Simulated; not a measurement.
# Zn2Pb4O8, a composed functional: a self-consistent calculation at fixed positions

Program: an electronic-structure code (development build), plane waves with its own PAW datasets. The cell is a known structure type with other elements put in, at an estimated volume. It was generated, and needn't be a real material.

## Input

Lengths are in Å, energies in eV and positions fractional. Keys for the starting density, mixing and convergence are left out.

```yaml
crystal:
  lattice:
    - [0.0, 4.644458, 4.644458]
    - [4.644458, 0.0, 4.644458]
    - [4.644458, 4.644458, 0.0]
  atoms:
    - { symbol: Zn, position: [0.125, 0.125, 0.125] }
    - { symbol: Zn, position: [0.875, 0.875, 0.875] }
    - { symbol: Pb, position: [0.5, 0.5, 0.5] }
    - { symbol: Pb, position: [0.0, 0.5, 0.5] }
    - { symbol: Pb, position: [0.5, 0.5, 0.0] }
    - { symbol: Pb, position: [0.5, 0.0, 0.5] }
    - { symbol: O, position: [0.2641, 0.2641, 0.2641] }
    - { symbol: O, position: [0.2923, 0.7359, 0.7359] }
    - { symbol: O, position: [0.2641, 0.2641, 0.7077] }
    - { symbol: O, position: [0.7359, 0.2923, 0.7359] }
    - { symbol: O, position: [0.7077, 0.2641, 0.2641] }
    - { symbol: O, position: [0.7359, 0.7359, 0.7359] }
    - { symbol: O, position: [0.2641, 0.7077, 0.2641] }
    - { symbol: O, position: [0.7359, 0.7359, 0.2923] }
kpoints:
  mp_grid: { grid: [4, 4, 4], shift: [0.0, 0.0, 0.0] }
magnetization:
  spin_polarized: false
scf:
  occupations: { method: gaussian, width: 0.0845 }
  lower_state_search: "off"
hamiltonian:
  pseudopotentials: { kind: paw }
  xc: { exchange: { b88: 0.82, rpbe: 0.18 }, correlation: pbe }
total_charge: 1
basis:
  ecutwfc: 420
```

## Result

- Free energy: -58984.1723 eV per cell, -4213.1552 eV per atom (its zero depends on the PAW datasets)
- Energy extrapolated to zero smearing: -58984.1606 eV per cell
- Valence electrons: 127
- k-points at the start of the run: 8
- Spin: not polarised

Electrons near each atom are the smooth valence density's integral over a sphere (radii in Å: Zn 1.40, Pb 1.40, O 0.95). The spheres may overlap, only waves up to 11 Å⁻¹ are summed, and the values aren't ionic charges.

| Atom | Electrons |
|---|---|
| Zn 1 | 10.87 |
| Zn 2 | 10.87 |
| Pb 3 | 12.24 |
| Pb 4 | 12.24 |
| Pb 5 | 12.24 |
| Pb 6 | 12.24 |
| O 7 | 5.65 |
| O 8 | 5.65 |
| O 9 | 5.65 |
| O 10 | 5.65 |
| O 11 | 5.65 |
| O 12 | 5.65 |
| O 13 | 5.65 |
| O 14 | 5.65 |

Long-wave Fourier components of the smooth valence density, as its integral over the cell times exp(-iG·r), in electrons:

| h k l | d, Å | Re | Im |
|---|---|---|---|
| 0 0 1 | 5.363 | -13.2 | 0.00 |
| 0 1 0 | 5.363 | -13.2 | 0.00 |
| 1 0 0 | 5.363 | -13.2 | 0.00 |
| 1 1 1 | 5.363 | 13.2 | 0.00 |
| 0 1 -1 | 3.284 | 18.7 | 0.00 |
| 1 0 -1 | 3.284 | 18.7 | 0.00 |
| 1 1 2 | 3.284 | -18.7 | 0.00 |
| 1 -1 0 | 3.284 | 18.7 | 0.00 |
| 1 2 1 | 3.284 | -18.7 | 0.00 |
| 2 1 1 | 3.284 | -18.7 | 0.00 |
| 0 1 2 | 2.801 | -23.7 | 0.00 |
| 0 2 1 | 2.801 | -23.7 | 0.00 |
| 1 0 2 | 2.801 | -23.7 | 0.00 |
| 1 1 -1 | 2.801 | 23.7 | 0.00 |

This state isn't known to be the ground state.
